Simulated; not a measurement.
# CsHgF3, HSE06 with spin-orbit coupling: a self-consistent calculation at fixed positions

Program: an electronic-structure code (development build), plane waves with its own PAW datasets. The cell is strained, with displaced atoms. It was generated, and needn't be a real material.

## Input

Lengths are in Å, energies in eV and positions fractional. Keys for the starting density, mixing and convergence are left out.

```yaml
crystal:
  lattice:
    - [4.643104, 0.052659, -0.135184]
    - [0.052659, 4.6636, -0.083095]
    - [-0.135184, -0.083095, 4.553484]
  atoms:
    - { symbol: Cs, position: [0.980747, 0.005326, 0.996368] }
    - { symbol: Hg, position: [0.499029, 0.49539, 0.518224] }
    - { symbol: F, position: [0.006445, 0.538192, 0.493547] }
    - { symbol: F, position: [0.48613, 0.977191, 0.482469] }
    - { symbol: F, position: [0.498148, 0.500344, 0.005855] }
kpoints:
  mp_grid: { grid: [2, 2, 2], shift: [0, 0, 0] }
magnetization:
  noncollinear: true
  spin_orbit: true
scf:
  occupations: { method: gaussian, width: 0.0745 }
hamiltonian:
  pseudopotentials: { kind: paw_fr }
  xc: hse06
basis:
  ecutwfc: 420
```

## Result

The hybrid ran on the mesh above. Its free energy and density were then corrected to a 4×4×4 mesh, by adding the change that a PBE run showed between the two meshes.

- Free energy: -21931.8873 eV per cell, -4386.3775 eV per atom (its zero depends on the PAW datasets)
- Valence electrons: 50
- k-points at the start of the run: 8
- Spin: spinor wavefunctions, with every site's spin moment under 0.01 μB

Electrons near each atom are the smooth valence density's integral over a sphere (radii in Å: Cs 1.40, Hg 1.40, F 0.96). The spheres may overlap, only waves up to 11 Å⁻¹ are summed, and the values aren't ionic charges.

| Atom | Electrons |
|---|---|
| Cs 1 | 6.69 |
| Hg 2 | 18.33 |
| F 3 | 6.69 |
| F 4 | 6.70 |
| F 5 | 6.70 |

Long-wave Fourier components of the smooth valence density, as the integral over the cell of the density times exp(-iG·r), in electrons:

| h k l | d, Å | Re | Im |
|---|---|---|---|
| 0 1 0 | 4.660 | -16.8 | 1.83 |
| 1 0 0 | 4.636 | -17.0 | -0.34 |
| 0 0 1 | 4.545 | -16.8 | 0.72 |
| 1 0 -1 | 3.345 | 11.2 | 2.04 |
| 1 1 0 | 3.322 | 11.6 | 1.13 |
| 0 1 -1 | 3.313 | 10.8 | -0.29 |
| 1 -1 0 | 3.253 | 11.0 | -0.52 |
| 0 1 1 | 3.199 | 10.8 | -3.50 |
| 1 0 1 | 3.155 | 10.4 | 0.32 |
| 1 1 -1 | 2.772 | 6.53 | -2.39 |
| 1 -1 -1 | 2.666 | 6.35 | -0.49 |
| 1 -1 1 | 2.625 | 6.29 | 3.30 |
| 1 1 1 | 2.601 | 5.90 | 1.46 |
| 0 2 0 | 2.330 | 24.4 | -0.35 |

This state isn't known to be the ground state.
